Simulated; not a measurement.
# Rh3LuB, a composed functional: a self-consistent calculation at fixed positions

Program: an electronic-structure code (development build), plane waves with its own PAW datasets. The cell is strained, with displaced atoms. It was generated, and needn't be a real material.

## Input

Lengths are in Å, energies in eV and positions fractional. Keys for the starting density, mixing and convergence are left out.

```yaml
crystal:
  lattice:
    - [4.185818, 0.147867, -0.160603]
    - [0.147867, 4.240233, -0.02345]
    - [-0.160603, -0.02345, 3.980692]
  atoms:
    - { symbol: Rh, position: [0.006662, 0.480511, 0.467286], spin: 1.0 }
    - { symbol: Rh, position: [0.493604, 0.998833, 0.494363], spin: 1.0 }
    - { symbol: Rh, position: [0.488645, 0.464335, 0.026712], spin: 1.0 }
    - { symbol: Lu, position: [0.968497, 0.040109, 0.983954] }
    - { symbol: B, position: [0.505902, 0.525538, 0.53252] }
kpoints:
  mp_grid: { grid: [3, 3, 3], shift: [0, 0, 0] }
magnetization:
  spin_polarized: true
scf:
  occupations: { method: gaussian, width: 0.0281 }
hamiltonian:
  pseudopotentials: { kind: paw }
  xc: { exchange: pbesol, correlation: pbesol, exx: { coeff: 0.26 } }
basis:
  ecutwfc: 420
```

## Result

The hybrid ran on the mesh above. Its free energy and density were then corrected to a 4×4×5 mesh, by adding the change that a PBEsol run showed between the two meshes.

- Free energy: -33878.8083 eV per cell, -6775.7617 eV per atom (its zero depends on the PAW datasets)
- Valence electrons: 79
- k-points at the start of the run: 14
- Spin: collinear, with every site's spin moment under 0.01 μB

Electrons near each atom are the smooth valence density's integral over a sphere (radii in Å: Rh 1.40, Lu 1.40, B 1.15). The spheres may overlap, only waves up to 11 Å⁻¹ are summed, and the values aren't ionic charges.

| Atom | Electrons |
|---|---|
| Rh 1 | 16.59 |
| Rh 2 | 16.57 |
| Rh 3 | 16.74 |
| Lu 4 | 23.06 |
| B 5 | 3.50 |

Long-wave Fourier components of the smooth valence density, as its integral over the cell times exp(-iG·r), in electrons:

| h k l | d, Å | Re | Im |
|---|---|---|---|
| 0 1 0 | 4.232 | 4.70 | -9.26 |
| 1 0 0 | 4.168 | 4.52 | 2.00 |
| 0 0 1 | 3.971 | 4.95 | -2.90 |
| 1 1 0 | 3.079 | 7.37 | 0.52 |
| 1 0 -1 | 2.994 | 8.28 | 2.06 |
| 0 1 -1 | 2.907 | 7.40 | -10.4 |
| 0 1 1 | 2.886 | 6.82 | -0.71 |
| 1 -1 0 | 2.872 | 5.94 | 7.27 |
| 1 0 1 | 2.769 | 6.87 | 4.62 |
| 1 1 -1 | 2.511 | 40.1 | 0.66 |
| 1 -1 -1 | 2.383 | 37.8 | 1.76 |
| 1 1 1 | 2.362 | 38.4 | 5.12 |
| 1 -1 1 | 2.275 | 34.8 | 5.75 |
| 0 2 0 | 2.116 | 32.9 | -1.63 |

This state isn't known to be the ground state.
